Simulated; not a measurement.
# Tl2F2In2Sb2, a composed functional: a self-consistent calculation at fixed positions

Program: an electronic-structure code (development build), plane waves with its own PAW datasets. The cell is disordered. It was generated, and needn't be a real material.

## Input

Lengths are in Å, energies in eV and positions fractional. Keys for the starting density, mixing and convergence are left out.

```yaml
crystal:
  lattice:
    - [5.803877, 1.298759, 0.041854]
    - [-0.735622, 5.310339, 0.477499]
    - [-0.466139, 0.717523, 7.136822]
  atoms:
    - { symbol: Tl, position: [0.858091, 0.834964, 0.963352] }
    - { symbol: Tl, position: [0.627463, 0.570839, 0.363327] }
    - { symbol: F, position: [0.312675, 0.82008, 0.93782] }
    - { symbol: F, position: [0.150252, 0.18903, 0.875005] }
    - { symbol: In, position: [0.153612, 0.341651, 0.239055] }
    - { symbol: In, position: [0.478076, 0.022312, 0.603319] }
    - { symbol: Sb, position: [0.096596, 0.614537, 0.610285] }
    - { symbol: Sb, position: [0.541214, 0.376535, 0.922012] }
kpoints:
  mp_grid: { grid: [3, 4, 3], shift: [0.5, 0.0, 0.0] }
magnetization:
  spin_polarized: false
scf:
  occupations: { method: fermi_dirac, width: 0.0543 }
  lower_state_search: "off"
hamiltonian:
  pseudopotentials: { kind: paw }
  xc: { exchange: b88, correlation: pbe }
basis:
  ecutwfc: 420
```

## Result

- Free energy: -48835.6995 eV per cell, -6104.4624 eV per atom (its zero depends on the PAW datasets)
- Energy extrapolated to zero smearing: -48835.6771 eV per cell
- Valence electrons: 96
- k-points at the start of the run: 19
- Spin: not polarised

Electrons near each atom are the smooth valence density's integral over a sphere (radii in Å: Tl 1.40, F 0.96, In 1.40, Sb 1.40). The spheres may overlap, only waves up to 11 Å⁻¹ are summed, and the values aren't ionic charges.

| Atom | Electrons |
|---|---|
| Tl 1 | 11.18 |
| Tl 2 | 11.20 |
| F 3 | 6.61 |
| F 4 | 6.61 |
| In 5 | 11.27 |
| In 6 | 11.27 |
| Sb 7 | 12.86 |
| Sb 8 | 12.82 |

Long-wave Fourier components of the smooth valence density, as its integral over the cell times exp(-iG·r), in electrons:

| h k l | d, Å | Re | Im |
|---|---|---|---|
| 0 0 1 | 7.040 | 7.79 | 11.6 |
| 1 0 0 | 5.919 | -5.83 | -9.97 |
| 0 1 0 | 5.256 | -12.1 | 2.36 |
| 0 1 1 | 4.682 | 0.57 | 6.43 |
| 1 0 -1 | 4.651 | -3.16 | 4.57 |
| 1 0 1 | 4.419 | 6.45 | -0.74 |
| 1 1 0 | 4.122 | -11.3 | 5.77 |
| 0 1 -1 | 3.860 | 10.2 | -16.7 |
| 1 -1 0 | 3.764 | 5.86 | -7.29 |
| 1 1 1 | 3.759 | 1.55 | 4.60 |
| 1 -1 -1 | 3.591 | 9.11 | 11.5 |
| 0 0 2 | 3.520 | 11.5 | 10.6 |
| 1 1 -1 | 3.384 | 22.9 | -1.30 |
| 0 1 2 | 3.238 | 12.7 | 6.02 |

This state isn't known to be the ground state.
